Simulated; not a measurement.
# Co3Ti, a composed functional +U: a self-consistent calculation at fixed positions

Program: an electronic-structure code (development build), plane waves with its own PAW datasets. The cell is a known structure type with other elements put in, at an estimated volume. It was generated, and needn't be a real material.

## Input

Lengths are in Å, energies in eV and positions fractional. Keys for the starting density, mixing and convergence are left out.

```yaml
crystal:
  lattice:
    - [3.679845, 0.0, 0.0]
    - [0.0, 3.679845, 0.0]
    - [0.0, 0.0, 3.679845]
  atoms:
    - { symbol: Co, position: [0.0, 0.5, 0.5] }
    - { symbol: Co, position: [0.5, 0.0, 0.5] }
    - { symbol: Co, position: [0.5, 0.5, 0.0] }
    - { symbol: Ti, position: [0.0, 0.0, 0.0] }
kpoints:
  mp_grid: { grid: [5, 5, 5], shift: [0.0, 0.0, 0.0] }
magnetization:
  spin_polarized: false
scf:
  occupations: { method: cold, width: 0.1431 }
  lower_state_search: "off"
hamiltonian:
  pseudopotentials: { kind: paw }
  xc: { exchange: rpbe, correlation: none }
  hubbard:
    projectors: all-electron-ortho-atomic
    sites:
      - { species: Co, l: d, u_eff: 3.71 }
      - { species: Ti, l: d, u_eff: 1.78 }
basis:
  ecutwfc: 420
```

## Result

- Free energy: -17757.3031 eV per cell, -4439.3258 eV per atom (its zero depends on the PAW datasets)
- Energy extrapolated to zero smearing: -17757.3152 eV per cell
- Valence electrons: 63
- k-points at the start of the run: 10
- Spin: not polarised

Electrons near each atom are the smooth valence density's integral over a sphere (radii in Å: Co 1.39, Ti 1.40). The spheres may overlap, only waves up to 11 Å⁻¹ are summed, and the values aren't ionic charges.

| Atom | Electrons |
|---|---|
| Co 1 | 16.91 |
| Co 2 | 16.91 |
| Co 3 | 16.91 |
| Ti 4 | 11.05 |

Eigenvalues of the Hubbard occupation matrices (for one spin):

- Co 1 3d: 0.68 0.68 0.80 0.90 0.94
- Co 2 3d: 0.68 0.68 0.80 0.90 0.94
- Co 3 3d: 0.68 0.68 0.80 0.90 0.94
- Ti 4 3d: 0.26 0.26 0.30 0.30 0.30

Long-wave Fourier components of the smooth valence density, as its integral over the cell times exp(-iG·r), in electrons:

| h k l | d, Å | Re | Im |
|---|---|---|---|
| 0 0 1 | 3.680 | -5.49 | 0.00 |
| 0 1 0 | 3.680 | -5.49 | 0.00 |
| 1 0 0 | 3.680 | -5.49 | 0.00 |
| 0 1 1 | 2.602 | -5.29 | 0.00 |
| 0 1 -1 | 2.602 | -5.29 | 0.00 |
| 1 0 1 | 2.602 | -5.29 | 0.00 |
| 1 0 -1 | 2.602 | -5.29 | 0.00 |
| 1 1 0 | 2.602 | -5.29 | 0.00 |
| 1 -1 0 | 2.602 | -5.29 | 0.00 |
| 1 1 1 | 2.125 | 35.3 | 0.00 |
| 1 1 -1 | 2.125 | 35.3 | 0.00 |
| 1 -1 1 | 2.125 | 35.3 | 0.00 |
| 1 -1 -1 | 2.125 | 35.3 | 0.00 |
| 0 0 2 | 1.840 | 30.9 | 0.00 |

This state isn't known to be the ground state.
